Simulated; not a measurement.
# Yb4S4, PBE with spin-orbit coupling: a self-consistent calculation at fixed positions

Program: an electronic-structure code (development build), plane waves with its own PAW datasets. The cell is a known structure type with other elements put in, at an estimated volume. It was generated, and needn't be a real material.

## Input

Lengths are in Å, energies in eV and positions fractional. Keys for the starting density, mixing and convergence are left out.

```yaml
crystal:
  lattice:
    - [7.100912, 0.0, 0.0]
    - [0.0, 4.608028, 0.0]
    - [0.0, 0.0, 5.730817]
  atoms:
    - { symbol: Yb, position: [0.185, 0.25, 0.144] }
    - { symbol: Yb, position: [0.315, 0.75, 0.644] }
    - { symbol: Yb, position: [0.685, 0.25, 0.356] }
    - { symbol: Yb, position: [0.815, 0.75, 0.856] }
    - { symbol: S, position: [0.04, 0.25, 0.653] }
    - { symbol: S, position: [0.46, 0.75, 0.153] }
    - { symbol: S, position: [0.54, 0.25, 0.847] }
    - { symbol: S, position: [0.96, 0.75, 0.347] }
kpoints:
  mp_grid: { grid: [3, 4, 3], shift: [0.5, 0.5, 0.0] }
magnetization:
  noncollinear: true
  spin_orbit: true
scf:
  occupations: { method: fermi_dirac }
hamiltonian:
  pseudopotentials: { kind: paw_fr }
  xc: pbe
basis:
  ecutwfc: 420
```

## Result

- Free energy: -58864.7316 eV per cell, -7358.0915 eV per atom (its zero depends on the PAW datasets)
- Energy extrapolated to zero smearing: -58864.5851 eV per cell
- Valence electrons: 120
- k-points at the start of the run: 8
- Spin: spinor wavefunctions, with every site's spin moment under 0.01 μB

Electrons near each atom are the smooth valence density's integral over a sphere (radii in Å: Yb 1.40, S 1.32). The spheres may overlap, only waves up to 11 Å⁻¹ are summed, and the values aren't ionic charges.

| Atom | Electrons |
|---|---|
| Yb 1 | 21.97 |
| Yb 2 | 21.97 |
| Yb 3 | 21.97 |
| Yb 4 | 21.97 |
| S 5 | 5.31 |
| S 6 | 5.31 |
| S 7 | 5.31 |
| S 8 | 5.31 |

Long-wave Fourier components of the smooth valence density, as its integral over the cell times exp(-iG·r), in electrons:

| h k l | d, Å | Re | Im |
|---|---|---|---|
| 1 0 1 | 4.460 | 9.95 | 0.00 |
| 1 0 -1 | 4.460 | 9.95 | 0.00 |
| 0 1 1 | 3.591 | -45.4 | 0.00 |
| 0 1 -1 | 3.591 | 45.4 | 0.00 |
| 2 0 0 | 3.550 | -37.2 | 0.00 |
| 1 1 1 | 3.205 | -37.1 | 0.00 |
| 1 1 -1 | 3.205 | -37.1 | 0.00 |
| 1 -1 1 | 3.205 | 37.1 | 0.00 |
| 1 -1 -1 | 3.205 | 37.1 | 0.00 |
| 2 0 1 | 3.018 | -33.5 | 0.00 |
| 2 0 -1 | 3.018 | 33.5 | 0.00 |
| 0 0 2 | 2.865 | -18.7 | 0.00 |
| 2 1 0 | 2.812 | -50.7 | 0.00 |
| 2 -1 0 | 2.812 | 50.7 | 0.00 |

This state isn't known to be the ground state.
